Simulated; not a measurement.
# WSr2O6Co, r2SCAN +U: a self-consistent calculation at fixed positions

Program: an electronic-structure code (development build), plane waves with its own PAW datasets. The cell is strained, with displaced atoms. It was generated, and needn't be a real material.

## Input

Lengths are in Å, energies in eV and positions fractional. Keys for the starting density, mixing and convergence are left out.

```yaml
crystal:
  lattice:
    - [-0.007722, 4.087241, 4.090352]
    - [4.092421, -0.02446, 4.107091]
    - [4.04198, 4.053539, 0.025981]
  atoms:
    - { symbol: W, position: [0.9761, 0.990956, 0.048264], spin: 1.0 }
    - { symbol: Sr, position: [0.283558, 0.244464, 0.256748] }
    - { symbol: Sr, position: [0.707469, 0.717444, 0.822552] }
    - { symbol: O, position: [0.731671, 0.253706, 0.307715] }
    - { symbol: O, position: [0.308352, 0.734823, 0.231196] }
    - { symbol: O, position: [0.239553, 0.773105, 0.737908] }
    - { symbol: O, position: [0.735577, 0.262079, 0.74973] }
    - { symbol: O, position: [0.306362, 0.262011, 0.713124] }
    - { symbol: O, position: [0.779637, 0.761909, 0.205946] }
    - { symbol: Co, position: [0.472599, 0.520543, 0.504801], spin: -3.0 }
kpoints:
  mp_grid: { grid: [4, 4, 4], shift: [0.5, 0.5, 0.0] }
magnetization:
  spin_polarized: true
scf:
  occupations: { method: fermi_dirac }
hamiltonian:
  pseudopotentials: { kind: paw }
  xc: r2scan
  hubbard:
    projectors: all-electron-ortho-atomic
    sites: [{ species: Co, l: d, u_eff: 2.51 }]
basis:
  ecutwfc: 500
```

## Result

- Free energy: -26054.9033 eV per cell, -2605.4903 eV per atom (its zero depends on the PAW datasets)
- Energy extrapolated to zero smearing: -26054.8948 eV per cell
- Valence electrons: 87
- k-points at the start of the run: 32
- Spin: collinear
- Total spin moment of the cell: about -3.0 μB

Electrons near each atom are the smooth valence density's integral over a sphere (radii in Å: W 1.40, Sr 1.40, O 0.95, Co 1.39). The spheres may overlap, only waves up to 11 Å⁻¹ are summed, and the values aren't ionic charges. The spin moments are the program's own, from other spheres that don't overlap.

| Atom | Electrons | Spin moment, μB |
|---|---|---|
| W 1 | 12.54 | -0.07 |
| Sr 2 | 7.96 | 0.00 |
| Sr 3 | 8.05 | 0.00 |
| O 4 | 5.65 | -0.02 |
| O 5 | 5.75 | -0.02 |
| O 6 | 5.66 | -0.04 |
| O 7 | 5.61 | 0.00 |
| O 8 | 5.70 | -0.06 |
| O 9 | 5.81 | -0.02 |
| Co 10 | 17.66 | -2.33 |

Eigenvalues of the Hubbard occupation matrices (spin up; spin down):

- Co 10 3d: 0.09 0.16 0.19 0.92 0.96; 0.94 0.96 0.98 0.99 0.99

Long-wave Fourier components of the smooth valence density, as the integral over the cell of the density times exp(-iG·r), in electrons:

| h k l | d, Å | Re | Im |
|---|---|---|---|
| 0 1 0 | 4.746 | -5.76 | 2.12 |
| 1 0 0 | 4.720 | -11.3 | -0.68 |
| 1 1 1 | 4.708 | -6.41 | -1.04 |
| 0 0 1 | 4.668 | -3.66 | -2.52 |
| 1 1 0 | 4.086 | 22.4 | 3.02 |
| 1 0 1 | 4.082 | 21.3 | 3.44 |
| 0 1 1 | 4.071 | 21.1 | 2.04 |
| 1 -1 0 | 2.903 | 18.8 | 1.50 |
| 1 2 1 | 2.899 | 19.2 | 1.37 |
| 2 1 1 | 2.891 | 19.4 | 6.48 |
| 0 1 -1 | 2.884 | 17.6 | 8.07 |
| 1 0 -1 | 2.869 | 17.9 | 8.40 |
| 1 1 2 | 2.862 | 18.3 | -2.07 |
| 0 2 1 | 2.472 | -6.78 | 1.79 |

This state isn't known to be the ground state.
